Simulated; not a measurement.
# O6PK2ReF3, r2SCAN: a self-consistent calculation at fixed positions

Program: an electronic-structure code (development build), plane waves with its own PAW datasets. The cell is a stack of two films. It was generated, and needn't be a real material.

## Input

Lengths are in Å, energies in eV and positions fractional. Keys for the starting density, mixing and convergence are left out.

```yaml
crystal:
  lattice:
    - [4.512682, -0.040228, 0.041791]
    - [-0.276768, -4.432307, 0.005829]
    - [0.090821, -0.019134, 9.805154]
  atoms:
    - { symbol: O, position: [0.708, 0.858298, 0.046392] }
    - { symbol: O, position: [0.694597, 0.482745, 0.250935] }
    - { symbol: O, position: [0.287135, 0.852095, 0.221322] }
    - { symbol: O, position: [0.978354, 0.599087, 0.477929] }
    - { symbol: O, position: [0.122392, 0.303441, 0.129195] }
    - { symbol: O, position: [0.341269, 0.252505, 0.483068] }
    - { symbol: P, position: [0.395701, 0.581835, 0.113667] }
    - { symbol: K, position: [0.862851, 0.040294, 0.322336] }
    - { symbol: Re, position: [0.70732, 0.438515, 0.875071] }
    - { symbol: K, position: [0.159713, 0.956554, 0.664978] }
    - { symbol: F, position: [0.667881, 0.895305, 0.866886] }
    - { symbol: F, position: [0.159973, 0.447214, 0.865409] }
    - { symbol: F, position: [0.733856, 0.388764, 0.687205] }
kpoints:
  mp_grid: { grid: [4, 4, 2], shift: [0.5, 0.0, 0.0] }
magnetization:
  spin_polarized: false
scf:
  occupations: { method: fermi_dirac }
  lower_state_search: "off"
hamiltonian:
  pseudopotentials: { kind: paw }
  xc: r2scan
basis:
  ecutwfc: 500
```

## Result

- Free energy: -20544.6030 eV per cell, -1580.3541 eV per atom (its zero depends on the PAW datasets)
- Energy extrapolated to zero smearing: -20544.3556 eV per cell
- Valence electrons: 95
- k-points at the start of the run: 16
- Spin: not polarised

Electrons near each atom are the smooth valence density's integral over a sphere (radii in Å: O 0.95, P 1.39, K 1.40, Re 1.40, F 0.96). The spheres may overlap, only waves up to 11 Å⁻¹ are summed, and the values aren't ionic charges.

| Atom | Electrons |
|---|---|
| O 1 | 5.44 |
| O 2 | 5.36 |
| O 3 | 5.58 |
| O 4 | 5.21 |
| O 5 | 5.54 |
| O 6 | 5.23 |
| P 7 | 5.89 |
| K 8 | 8.02 |
| Re 9 | 13.46 |
| K 10 | 7.91 |
| F 11 | 6.73 |
| F 12 | 6.72 |
| F 13 | 6.73 |

Long-wave Fourier components of the smooth valence density, as its integral over the cell times exp(-iG·r), in electrons:

| h k l | d, Å | Re | Im |
|---|---|---|---|
| 0 0 1 | 9.804 | 10.7 | 3.94 |
| 0 0 2 | 4.902 | -8.86 | 8.40 |
| 1 0 0 | 4.506 | 4.25 | 12.0 |
| 0 1 0 | 4.435 | -10.4 | -4.32 |
| 1 0 1 | 4.123 | -14.3 | 7.68 |
| 1 0 -1 | 4.065 | -1.38 | 10.6 |
| 0 1 1 | 4.046 | -2.26 | -3.79 |
| 0 1 -1 | 4.035 | -10.2 | 11.8 |
| 1 0 2 | 3.349 | -15.3 | -5.48 |
| 0 1 2 | 3.295 | -0.61 | -6.06 |
| 1 0 -2 | 3.287 | 14.5 | -2.27 |
| 0 1 -2 | 3.283 | -3.55 | 7.84 |
| 0 0 3 | 3.268 | -11.7 | 9.11 |
| 1 -1 0 | 3.249 | 2.09 | -5.08 |

This state isn't known to be the ground state.
